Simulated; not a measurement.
# RbClGe2CaZn2, r2SCAN: a self-consistent calculation at fixed positions

Program: an electronic-structure code (development build), plane waves with its own PAW datasets. The cell is a stack of two films. It was generated, and needn't be a real material.

## Input

Lengths are in Å, energies in eV and positions fractional. Keys for the starting density, mixing and convergence are left out.

```yaml
crystal:
  lattice:
    - [5.509063, 0.029837, 0.006948]
    - [1.905427, -4.080805, -0.004428]
    - [0.010864, 0.014502, 8.588129]
  atoms:
    - { symbol: Rb, position: [0.982197, 0.770203, 0.103738] }
    - { symbol: Cl, position: [0.648944, 0.426964, 0.319675] }
    - { symbol: Ge, position: [0.391189, 0.667992, 0.911582] }
    - { symbol: Ge, position: [0.733724, 0.971273, 0.531607] }
    - { symbol: Ca, position: [0.064428, 0.309306, 0.725638] }
    - { symbol: Zn, position: [0.498381, 0.612425, 0.600985] }
    - { symbol: Zn, position: [0.627492, 0.054708, 0.845097] }
kpoints:
  mp_grid: { grid: [4, 5, 2], shift: [0.5, 0.5, 0.5] }
magnetization:
  spin_polarized: false
scf:
  occupations: { method: fermi_dirac, width: 0.1297 }
  lower_state_search: "off"
hamiltonian:
  pseudopotentials: { kind: paw }
  xc: r2scan
basis:
  ecutwfc: 500
```

## Result

- Free energy: -21441.1771 eV per cell, -3063.0253 eV per atom (its zero depends on the PAW datasets)
- Energy extrapolated to zero smearing: -21441.0952 eV per cell
- Valence electrons: 78
- k-points at the start of the run: 20
- Spin: not polarised

Electrons near each atom are the smooth valence density's integral over a sphere (radii in Å: Rb 1.40, Cl 1.28, Ge 1.40, Ca 1.40, Zn 1.40). The spheres may overlap, only waves up to 11 Å⁻¹ are summed, and the values aren't ionic charges.

| Atom | Electrons |
|---|---|
| Rb 1 | 7.56 |
| Cl 2 | 6.21 |
| Ge 3 | 12.90 |
| Ge 4 | 12.76 |
| Ca 5 | 8.42 |
| Zn 6 | 11.20 |
| Zn 7 | 11.24 |

Long-wave Fourier components of the smooth valence density, as its integral over the cell times exp(-iG·r), in electrons:

| h k l | d, Å | Re | Im |
|---|---|---|---|
| 0 0 1 | 8.588 | -2.27 | 24.0 |
| 1 0 0 | 5.004 | -18.0 | 13.8 |
| 1 0 1 | 4.331 | 5.15 | -24.8 |
| 1 0 -1 | 4.317 | -0.15 | -3.21 |
| 0 0 2 | 4.294 | 6.37 | 1.72 |
| 1 1 0 | 4.123 | 10.5 | 7.86 |
| 0 1 0 | 4.091 | 1.15 | 12.0 |
| 1 1 -1 | 3.717 | 0.36 | 4.20 |
| 1 1 1 | 3.716 | 5.05 | -0.47 |
| 0 1 -1 | 3.698 | -2.59 | 1.94 |
| 0 1 1 | 3.689 | -0.76 | 8.65 |
| 1 0 2 | 3.265 | -6.19 | -7.32 |
| 1 0 -2 | 3.253 | -8.55 | 16.0 |
| 1 1 -2 | 2.974 | 7.77 | 5.20 |

This state isn't known to be the ground state.
